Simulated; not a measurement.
# O4Zr2, PBEsol: a self-consistent calculation at fixed positions

Program: an electronic-structure code (development build), plane waves with its own PAW datasets. The cell is strained, with displaced atoms. It was generated, and needn't be a real material.

## Input

Lengths are in Å, energies in eV and positions fractional. Keys for the starting density, mixing and convergence are left out.

```yaml
crystal:
  lattice:
    - [3.51407066, -0.01380753, -0.01893819]
    - [-0.01380753, 3.48984682, 0.02232488]
    - [-0.02732305, 0.03220919, 5.11141005]
  atoms:
    - { symbol: O, position: [0.99905148, 0.47252921, 0.06823142] }
    - { symbol: O, position: [0.98478059, 0.50957306, 0.54569817] }
    - { symbol: O, position: [0.48110414, 0.01332104, 0.44467731] }
    - { symbol: O, position: [0.45809276, 0.01394025, 0.94953012] }
    - { symbol: Zr, position: [0.98751408, 0.98154928, 0.02169456] }
    - { symbol: Zr, position: [0.49006499, 0.52394492, 0.49036816] }
kpoints:
  mp_grid: { grid: [5, 5, 4], shift: [0.0, 0.0, 0.0] }
magnetization:
  spin_polarized: false
scf:
  occupations: { method: fermi_dirac, width: 0.0124 }
  lower_state_search: "off"
hamiltonian:
  pseudopotentials: { kind: paw }
  xc: pbesol
basis:
  ecutwfc: 420
```

## Result

- Free energy: -10499.3976 eV per cell, -1749.8996 eV per atom (its zero depends on the PAW datasets)
- Energy extrapolated to zero smearing: -10499.3976 eV per cell
- Valence electrons: 48
- k-points at the start of the run: 51
- Spin: not polarised

Electrons near each atom are the smooth valence density's integral over a sphere (radii in Å: O 0.95, Zr 1.40). The spheres may overlap, only waves up to 11 Å⁻¹ are summed, and the values aren't ionic charges.

| Atom | Electrons |
|---|---|
| O 1 | 6.10 |
| O 2 | 6.06 |
| O 3 | 6.11 |
| O 4 | 6.05 |
| Zr 5 | 12.49 |
| Zr 6 | 12.52 |

Long-wave Fourier components of the smooth valence density, as its integral over the cell times exp(-iG·r), in electrons:

| h k l | d, Å | Re | Im |
|---|---|---|---|
| 0 0 1 | 5.111 | -0.30 | -2.66 |
| 1 0 0 | 3.514 | 0.19 | -1.27 |
| 0 1 0 | 3.490 | 0.07 | 0.44 |
| 1 0 -1 | 2.910 | 11.2 | 0.67 |
| 0 1 1 | 2.899 | 11.4 | -1.18 |
| 1 0 1 | 2.881 | 11.3 | -1.04 |
| 0 1 -1 | 2.865 | 11.8 | -1.16 |
| 0 0 2 | 2.555 | 22.4 | -1.03 |
| 1 -1 0 | 2.486 | -6.22 | -1.31 |
| 1 1 0 | 2.466 | -6.49 | -1.19 |
| 1 -1 -1 | 2.250 | -0.24 | -0.24 |
| 1 1 1 | 2.223 | 0.17 | -0.02 |
| 1 -1 1 | 2.221 | 0.91 | -0.57 |
| 1 1 -1 | 2.220 | 0.13 | 0.38 |

This state isn't known to be the ground state.
